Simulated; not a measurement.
# O6W2, PBE +U: a self-consistent calculation at fixed positions

Program: an electronic-structure code (development build), plane waves with its own PAW datasets. The cell is strained, with displaced atoms. It was generated, and needn't be a real material.

## Input

Lengths are in Å, energies in eV and positions fractional. Keys for the starting density, mixing and convergence are left out.

```yaml
crystal:
  lattice:
    - [5.45284656, 0.01511053, -0.00905268]
    - [0.01511053, 5.47556488, -0.00126227]
    - [-0.00609973, -0.00085052, 3.68822974]
  atoms:
    - { symbol: O, position: [0.25592248, 0.2361209, 0.47775567] }
    - { symbol: O, position: [0.73464643, 0.73958138, 0.51613492] }
    - { symbol: W, position: [0.25105126, 0.25870748, 0.9381065] }
    - { symbol: W, position: [0.74849646, 0.75288863, 0.08453462] }
    - { symbol: O, position: [0.00328677, 0.00513353, 0.99496077] }
    - { symbol: O, position: [0.49847748, 0.00939293, 0.98166023] }
    - { symbol: O, position: [0.49698377, 0.50219672, 0.02553602] }
    - { symbol: O, position: [0.99857094, 0.50191993, 0.99407952] }
kpoints:
  mp_grid: { grid: [4, 4, 5], shift: [0.0, 0.5, 0.0] }
magnetization:
  spin_polarized: true
scf:
  occupations: { method: fermi_dirac }
hamiltonian:
  pseudopotentials: { kind: paw }
  xc: pbe
  hubbard:
    projectors: all-electron-ortho-atomic
    sites: [{ species: W, l: d, u_eff: 1.15 }, { species: O, l: p, u_eff: 0.0 }]
    v: [{ species: [W, O], l: [d, p], v: 0.27, r_cut: 1.915 }]
basis:
  ecutwfc: 420
```

## Result

- Free energy: -24172.7991 eV per cell, -3021.5999 eV per atom (its zero depends on the PAW datasets)
- Energy extrapolated to zero smearing: -24172.7979 eV per cell
- Valence electrons: 64
- k-points at the start of the run: 40
- Spin: collinear, with every site's spin moment under 0.01 μB

Electrons near each atom are the smooth valence density's integral over a sphere (radii in Å: O 0.95, W 1.40). The spheres may overlap, only waves up to 11 Å⁻¹ are summed, and the values aren't ionic charges.

| Atom | Electrons |
|---|---|
| O 1 | 5.94 |
| O 2 | 6.06 |
| W 3 | 13.74 |
| W 4 | 13.85 |
| O 5 | 5.73 |
| O 6 | 5.76 |
| O 7 | 5.77 |
| O 8 | 5.77 |

Long-wave Fourier components of the smooth valence density, as its integral over the cell times exp(-iG·r), in electrons:

| h k l | d, Å | Re | Im |
|---|---|---|---|
| 0 1 0 | 5.476 | -0.26 | -0.39 |
| 1 0 0 | 5.453 | -0.91 | -0.29 |
| 1 1 0 | 3.874 | -27.7 | -0.42 |
| 1 -1 0 | 3.853 | 27.7 | -0.04 |
| 0 0 1 | 3.688 | 25.3 | -1.17 |
| 1 0 -1 | 3.060 | -4.82 | -1.12 |
| 0 1 -1 | 3.060 | -5.77 | -1.66 |
| 0 1 1 | 3.058 | 5.11 | 0.20 |
| 1 0 1 | 3.050 | 5.95 | -0.09 |
| 0 2 0 | 2.738 | -4.21 | -1.33 |
| 2 0 0 | 2.726 | -4.20 | -0.38 |
| 1 1 -1 | 2.675 | -2.81 | 1.46 |
| 1 1 1 | 2.668 | -3.00 | 1.10 |
| 1 -1 -1 | 2.667 | 2.87 | 2.73 |

This state isn't known to be the ground state.
